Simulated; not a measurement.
# ErH, PBE: a self-consistent calculation at fixed positions

Program: an electronic-structure code (development build), plane waves with its own PAW datasets. The cell is a known structure type with other elements put in, at an estimated volume. It was generated, and needn't be a real material.

## Input

Lengths are in Å, energies in eV and positions fractional. Keys for the starting density, mixing and convergence are left out.

```yaml
crystal:
  lattice:
    - [0.0, 2.349683, 2.349683]
    - [2.349683, 0.0, 2.349683]
    - [2.349683, 2.349683, 0.0]
  atoms:
    - { symbol: Er, position: [0.0, 0.0, 0.0] }
    - { symbol: H, position: [0.5, 0.5, 0.5] }
kpoints:
  mp_grid: { grid: [7, 7, 7], shift: [0.0, 0.0, 0.0] }
magnetization:
  spin_polarized: false
scf:
  occupations: { method: fermi_dirac, width: 0.0915 }
  lower_state_search: "off"
hamiltonian:
  pseudopotentials: { kind: paw }
  xc: pbe
basis:
  ecutwfc: 420
```

## Result

- Free energy: -12102.6215 eV per cell, -6051.3107 eV per atom (its zero depends on the PAW datasets)
- Energy extrapolated to zero smearing: -12102.4227 eV per cell
- Valence electrons: 23
- k-points at the start of the run: 20
- Spin: not polarised

Electrons near each atom are the smooth valence density's integral over a sphere (radii in Å: Er 1.40, H 0.66). The spheres may overlap, only waves up to 11 Å⁻¹ are summed, and the values aren't ionic charges.

| Atom | Electrons |
|---|---|
| Er 1 | 20.22 |
| H 2 | 0.68 |

Long-wave Fourier components of the smooth valence density, as its integral over the cell times exp(-iG·r), in electrons:

| h k l | d, Å | Re | Im |
|---|---|---|---|
| 0 0 1 | 2.713 | 12.9 | 0.00 |
| 0 1 0 | 2.713 | 12.9 | 0.00 |
| 1 0 0 | 2.713 | 12.9 | 0.00 |
| 1 1 1 | 2.713 | 12.9 | 0.00 |
| 0 1 1 | 2.350 | 12.6 | 0.00 |
| 1 0 1 | 2.350 | 12.6 | 0.00 |
| 1 1 0 | 2.350 | 12.6 | 0.00 |
| 1 2 1 | 1.661 | 8.31 | 0.00 |
| 2 1 1 | 1.661 | 8.31 | 0.00 |
| 0 1 -1 | 1.661 | 8.31 | 0.00 |
| 1 0 -1 | 1.661 | 8.31 | 0.00 |
| 1 1 2 | 1.661 | 8.31 | 0.00 |
| 1 -1 0 | 1.661 | 8.31 | 0.00 |
| 0 1 2 | 1.417 | 5.74 | 0.00 |

This state isn't known to be the ground state.
